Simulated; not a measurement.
# FeC2N2Se2, r2SCAN: a self-consistent calculation at fixed positions

Program: an electronic-structure code (development build), plane waves with its own PAW datasets. The cell is a known structure type with other elements put in, then strained and with its atoms displaced. It was generated, and needn't be a real material.

## Input

Lengths are in Å, energies in eV and positions fractional. Keys for the starting density, mixing and convergence are left out.

```yaml
crystal:
  lattice:
    - [-0.064992, 3.89504, 0.013867]
    - [5.721428, -2.039832, -0.066529]
    - [1.779732, -0.04987, -6.354229]
  atoms:
    - { symbol: Fe, position: [0.992938, 0.987288, 0.001057] }
    - { symbol: C, position: [0.742313, 0.514133, 0.780198] }
    - { symbol: C, position: [0.245744, 0.481371, 0.219538] }
    - { symbol: "N", position: [0.859628, 0.72439, 0.822757] }
    - { symbol: "N", position: [0.133102, 0.278173, 0.182673] }
    - { symbol: Se, position: [0.60517, 0.210473, 0.738146] }
    - { symbol: Se, position: [0.374655, 0.777841, 0.275848] }
kpoints:
  mp_grid: { grid: [5, 4, 3], shift: [0.0, 0.0, 0.5] }
magnetization:
  spin_polarized: false
scf:
  occupations: { method: fermi_dirac }
  lower_state_search: "off"
hamiltonian:
  pseudopotentials: { kind: paw }
  xc: r2scan
basis:
  ecutwfc: 500
```

## Result

- Free energy: -16710.6449 eV per cell, -2387.2350 eV per atom (its zero depends on the PAW datasets)
- Energy extrapolated to zero smearing: -16710.6438 eV per cell
- Valence electrons: 66
- k-points at the start of the run: 31
- Spin: not polarised

Electrons near each atom are the smooth valence density's integral over a sphere (radii in Å: Fe 1.40, C 1.06, N 1.02, Se 1.40). The spheres may overlap, only waves up to 11 Å⁻¹ are summed, and the values aren't ionic charges.

| Atom | Electrons |
|---|---|
| Fe 1 | 15.19 |
| C 2 | 4.21 |
| C 3 | 4.40 |
| N 4 | 4.99 |
| N 5 | 5.09 |
| Se 6 | 15.19 |
| Se 7 | 15.18 |

Long-wave Fourier components of the smooth valence density, as its integral over the cell times exp(-iG·r), in electrons:

| h k l | d, Å | Re | Im |
|---|---|---|---|
| 0 0 1 | 6.335 | 16.4 | -0.02 |
| 0 1 0 | 5.460 | 12.0 | 1.26 |
| 0 1 1 | 4.862 | 29.2 | 1.01 |
| 1 -1 0 | 3.702 | -1.45 | -0.79 |
| 0 1 -1 | 3.661 | -5.75 | -0.82 |
| 1 0 0 | 3.633 | -0.57 | -0.49 |
| 1 -1 -1 | 3.347 | -7.11 | -1.41 |
| 1 0 1 | 3.277 | -8.68 | -0.01 |
| 0 0 2 | 3.168 | -18.5 | 1.88 |
| 0 1 2 | 3.148 | 1.59 | 1.53 |
| 1 -1 1 | 3.065 | 37.4 | -0.55 |
| 1 0 -1 | 3.040 | 38.3 | 2.74 |
| 0 2 1 | 2.809 | 22.7 | 2.09 |
| 0 2 0 | 2.730 | -10.1 | 0.56 |

This state isn't known to be the ground state.
